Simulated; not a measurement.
# SnLiSr, PBE: a self-consistent calculation at fixed positions

Program: an electronic-structure code (development build), plane waves with its own PAW datasets. The cell is a known structure type with other elements put in, then strained and with its atoms displaced. It was generated, and needn't be a real material.

## Input

Lengths are in Å, energies in eV and positions fractional. Keys for the starting density, mixing and convergence are left out.

```yaml
crystal:
  lattice:
    - [0.055361, 3.533664, 3.299204]
    - [3.541494, -0.026707, 3.381272]
    - [3.597091, 3.671328, -0.082303]
  atoms:
    - { symbol: Sn, position: [0.485089, 0.520138, 0.508562] }
    - { symbol: Li, position: [0.760916, 0.744114, 0.746162] }
    - { symbol: Sr, position: [0.235295, 0.248984, 0.256629] }
kpoints:
  mp_grid: { grid: [5, 5, 4], shift: [0.0, 0.5, 0.5] }
magnetization:
  spin_polarized: false
scf:
  occupations: { method: fermi_dirac, width: 0.0324 }
  lower_state_search: "off"
hamiltonian:
  pseudopotentials: { kind: paw }
  xc: pbe
basis:
  ecutwfc: 420
```

## Result

- Free energy: -9773.4296 eV per cell, -3257.8099 eV per atom (its zero depends on the PAW datasets)
- Energy extrapolated to zero smearing: -9773.4185 eV per cell
- Valence electrons: 27
- k-points at the start of the run: 50
- Spin: not polarised

Electrons near each atom are the smooth valence density's integral over a sphere (radii in Å: Sn 1.40, Li 1.40, Sr 1.40). The spheres may overlap, only waves up to 11 Å⁻¹ are summed, and the values aren't ionic charges.

| Atom | Electrons |
|---|---|
| Sn 1 | 12.41 |
| Li 2 | 2.60 |
| Sr 3 | 8.14 |

Long-wave Fourier components of the smooth valence density, as its integral over the cell times exp(-iG·r), in electrons:

| h k l | d, Å | Re | Im |
|---|---|---|---|
| 0 0 1 | 4.155 | -10.7 | -3.54 |
| 0 1 0 | 4.074 | -10.2 | -2.72 |
| 1 1 1 | 4.026 | -10.5 | 4.87 |
| 1 0 0 | 3.947 | -9.29 | -4.82 |
| 1 0 1 | 3.611 | 1.82 | 0.18 |
| 0 1 1 | 3.540 | 1.68 | -1.60 |
| 1 1 0 | 3.379 | 1.84 | -0.75 |
| 1 1 2 | 2.568 | 12.3 | -0.86 |
| 0 1 -1 | 2.527 | 12.2 | -0.31 |
| 1 -1 0 | 2.490 | 11.7 | 1.58 |
| 1 2 1 | 2.446 | 11.6 | -1.13 |
| 1 0 -1 | 2.443 | 11.7 | 1.26 |
| 2 1 1 | 2.411 | 11.6 | 0.42 |
| 1 0 2 | 2.209 | -5.84 | 1.46 |

This state isn't known to be the ground state.
